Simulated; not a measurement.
# Sn4Ca12H8, r2SCAN: a self-consistent calculation at fixed positions

Program: an electronic-structure code (development build), plane waves with its own PAW datasets. The cell is disordered. It was generated, and needn't be a real material.

## Input

Lengths are in Å, energies in eV and positions fractional. Keys for the starting density, mixing and convergence are left out.

```yaml
crystal:
  lattice:
    - [7.976949, 0.055362, 0.877674]
    - [0.519337, 8.667632, 1.048728]
    - [0.859676, 0.441568, 8.360506]
  atoms:
    - { symbol: Sn, position: [0.631585, 0.339558, 0.016084] }
    - { symbol: Sn, position: [0.706864, 0.550823, 0.706565] }
    - { symbol: Sn, position: [0.07548, 0.67654, 0.963865] }
    - { symbol: Sn, position: [0.53944, 0.928134, 0.691733] }
    - { symbol: Ca, position: [0.313012, 0.135187, 0.107188] }
    - { symbol: Ca, position: [0.928873, 0.836564, 0.641305] }
    - { symbol: Ca, position: [0.421543, 0.643762, 0.089406] }
    - { symbol: Ca, position: [0.88974, 0.217016, 0.570184] }
    - { symbol: Ca, position: [0.476439, 0.280584, 0.729497] }
    - { symbol: Ca, position: [0.119271, 0.49015, 0.697012] }
    - { symbol: Ca, position: [0.699889, 0.054642, 0.276163] }
    - { symbol: Ca, position: [0.386602, 0.818906, 0.421036] }
    - { symbol: Ca, position: [0.311285, 0.334475, 0.390047] }
    - { symbol: Ca, position: [0.977759, 0.143802, 0.935452] }
    - { symbol: Ca, position: [0.898997, 0.40252, 0.20377] }
    - { symbol: Ca, position: [0.058277, 0.844819, 0.239551] }
    - { symbol: H, position: [0.606748, 0.159987, 0.511691] }
    - { symbol: H, position: [0.126703, 0.362306, 0.975854] }
    - { symbol: H, position: [0.260933, 0.963558, 0.756176] }
    - { symbol: H, position: [0.224899, 0.153051, 0.713557] }
    - { symbol: H, position: [0.677764, 0.745653, 0.845072] }
    - { symbol: H, position: [0.216849, 0.771867, 0.694438] }
    - { symbol: H, position: [0.615832, 0.301102, 0.373672] }
    - { symbol: H, position: [0.589486, 0.450791, 0.255231] }
kpoints:
  mp_grid: { grid: [3, 2, 3], shift: [0.0, 0.5, 0.5] }
magnetization:
  spin_polarized: false
scf:
  occupations: { method: fermi_dirac, width: 0.0616 }
  lower_state_search: "off"
hamiltonian:
  pseudopotentials: { kind: paw }
  xc: r2scan
basis:
  ecutwfc: 500
```

## Result

- Free energy: -46137.0557 eV per cell, -1922.3773 eV per atom (its zero depends on the PAW datasets)
- Energy extrapolated to zero smearing: -46136.9775 eV per cell
- Valence electrons: 184
- k-points at the start of the run: 9
- Spin: not polarised

Electrons near each atom are the smooth valence density's integral over a sphere (radii in Å: Sn 1.40, Ca 1.40, H 0.66). The spheres may overlap, only waves up to 11 Å⁻¹ are summed, and the values aren't ionic charges.

| Atom | Electrons |
|---|---|
| Sn 1 | 12.43 |
| Sn 2 | 12.25 |
| Sn 3 | 12.31 |
| Sn 4 | 12.22 |
| Ca 5 | 8.45 |
| Ca 6 | 8.47 |
| Ca 7 | 8.40 |
| Ca 8 | 8.43 |
| Ca 9 | 8.51 |
| Ca 10 | 8.49 |
| Ca 11 | 8.49 |
| Ca 12 | 8.41 |
| Ca 13 | 8.43 |
| Ca 14 | 8.49 |
| Ca 15 | 8.45 |
| Ca 16 | 8.50 |
| H 17 | 0.62 |
| H 18 | 0.62 |
| H 19 | 0.51 |
| H 20 | 0.58 |
| H 21 | 0.59 |
| H 22 | 0.59 |
| H 23 | 0.59 |
| H 24 | 0.59 |

Long-wave Fourier components of the smooth valence density, as its integral over the cell times exp(-iG·r), in electrons:

| h k l | d, Å | Re | Im |
|---|---|---|---|
| 0 1 0 | 8.600 | -5.94 | -8.71 |
| 0 0 1 | 8.115 | 8.56 | 13.0 |
| 1 0 0 | 7.838 | -1.98 | 5.55 |
| 0 1 1 | 6.457 | -19.9 | -12.3 |
| 1 0 1 | 6.304 | -5.52 | -4.99 |
| 1 1 0 | 5.922 | 8.78 | 7.64 |
| 1 -1 0 | 5.672 | -16.7 | -11.3 |
| 1 1 1 | 5.532 | 17.0 | -14.0 |
| 0 1 -1 | 5.470 | -5.89 | 3.32 |
| 1 0 -1 | 5.146 | 18.8 | -2.84 |
| 1 -1 1 | 4.730 | 0.52 | -12.8 |
| 1 -1 -1 | 4.572 | -4.27 | -21.6 |
| 0 2 0 | 4.300 | -14.0 | 10.2 |
| 1 1 -1 | 4.275 | 14.3 | 16.1 |

This state isn't known to be the ground state.
